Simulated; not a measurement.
# Pr2Ge3Zn6, PBE: a self-consistent calculation at fixed positions

Program: an electronic-structure code (development build), plane waves with its own PAW datasets. The cell is strained, with displaced atoms. It was generated, and needn't be a real material.

## Input

Lengths are in Å, energies in eV and positions fractional. Keys for the starting density, mixing and convergence are left out.

```yaml
crystal:
  lattice:
    - [7.596532, 0.114164, 0.063489]
    - [-3.699397, 6.664082, -0.016604]
    - [0.033995, 0.009361, 4.082448]
  atoms:
    - { symbol: Pr, position: [0.326769, 0.663958, 0.005559] }
    - { symbol: Pr, position: [0.662581, 0.317131, 0.024562] }
    - { symbol: Ge, position: [0.358798, 0.993133, 0.485084] }
    - { symbol: Ge, position: [0.612981, 0.615822, 0.495668] }
    - { symbol: Ge, position: [0.012506, 0.398925, 0.496959] }
    - { symbol: Zn, position: [0.691984, 0.983201, 0.509883] }
    - { symbol: Zn, position: [0.283347, 0.291919, 0.473863] }
    - { symbol: Zn, position: [0.99403, 0.700543, 0.475407] }
    - { symbol: Zn, position: [0.192668, 0.00918, 0.998294] }
    - { symbol: Zn, position: [0.809771, 0.824515, 0.00393] }
    - { symbol: Zn, position: [0.993535, 0.183504, 0.007864] }
kpoints:
  mp_grid: { grid: [3, 3, 5], shift: [0.0, 0.0, 0.5] }
magnetization:
  spin_polarized: false
scf:
  occupations: { method: fermi_dirac }
  lower_state_search: "off"
hamiltonian:
  pseudopotentials: { kind: paw }
  xc: pbe
basis:
  ecutwfc: 420
```

## Result

- Free energy: -46671.3407 eV per cell, -4242.8492 eV per atom (its zero depends on the PAW datasets)
- Energy extrapolated to zero smearing: -46670.8603 eV per cell
- Valence electrons: 140
- k-points at the start of the run: 23
- Spin: not polarised

Electrons near each atom are the smooth valence density's integral over a sphere (radii in Å: Pr 1.40, Ge 1.40, Zn 1.40). The spheres may overlap, only waves up to 11 Å⁻¹ are summed, and the values aren't ionic charges.

| Atom | Electrons |
|---|---|
| Pr 1 | 10.45 |
| Pr 2 | 10.44 |
| Ge 3 | 13.21 |
| Ge 4 | 13.11 |
| Ge 5 | 13.15 |
| Zn 6 | 11.26 |
| Zn 7 | 11.31 |
| Zn 8 | 11.32 |
| Zn 9 | 11.51 |
| Zn 10 | 11.43 |
| Zn 11 | 11.46 |

Long-wave Fourier components of the smooth valence density, as the integral over the cell of the density times exp(-iG·r), in electrons:

| h k l | d, Å | Re | Im |
|---|---|---|---|
| 0 1 0 | 6.719 | 8.19 | 1.03 |
| 1 0 0 | 6.697 | 8.16 | -2.63 |
| 1 -1 0 | 6.528 | 7.74 | 1.18 |
| 0 0 1 | 4.082 | -17.6 | -6.21 |
| 1 1 0 | 3.909 | -14.7 | -13.0 |
| 1 -2 0 | 3.809 | -7.98 | -13.3 |
| 2 -1 0 | 3.797 | -15.3 | 13.0 |
| 1 0 1 | 3.512 | 7.78 | 1.59 |
| 0 1 1 | 3.495 | 11.6 | -1.93 |
| 0 1 -1 | 3.482 | 13.7 | -4.21 |
| 1 -1 1 | 3.480 | 6.53 | 1.02 |
| 1 0 -1 | 3.460 | 10.8 | 2.56 |
| 1 -1 -1 | 3.442 | 11.6 | 1.74 |
| 0 2 0 | 3.359 | -1.46 | 0.30 |

This state isn't known to be the ground state. Spin polarisation was switched off, and a magnetic state may lie much lower.
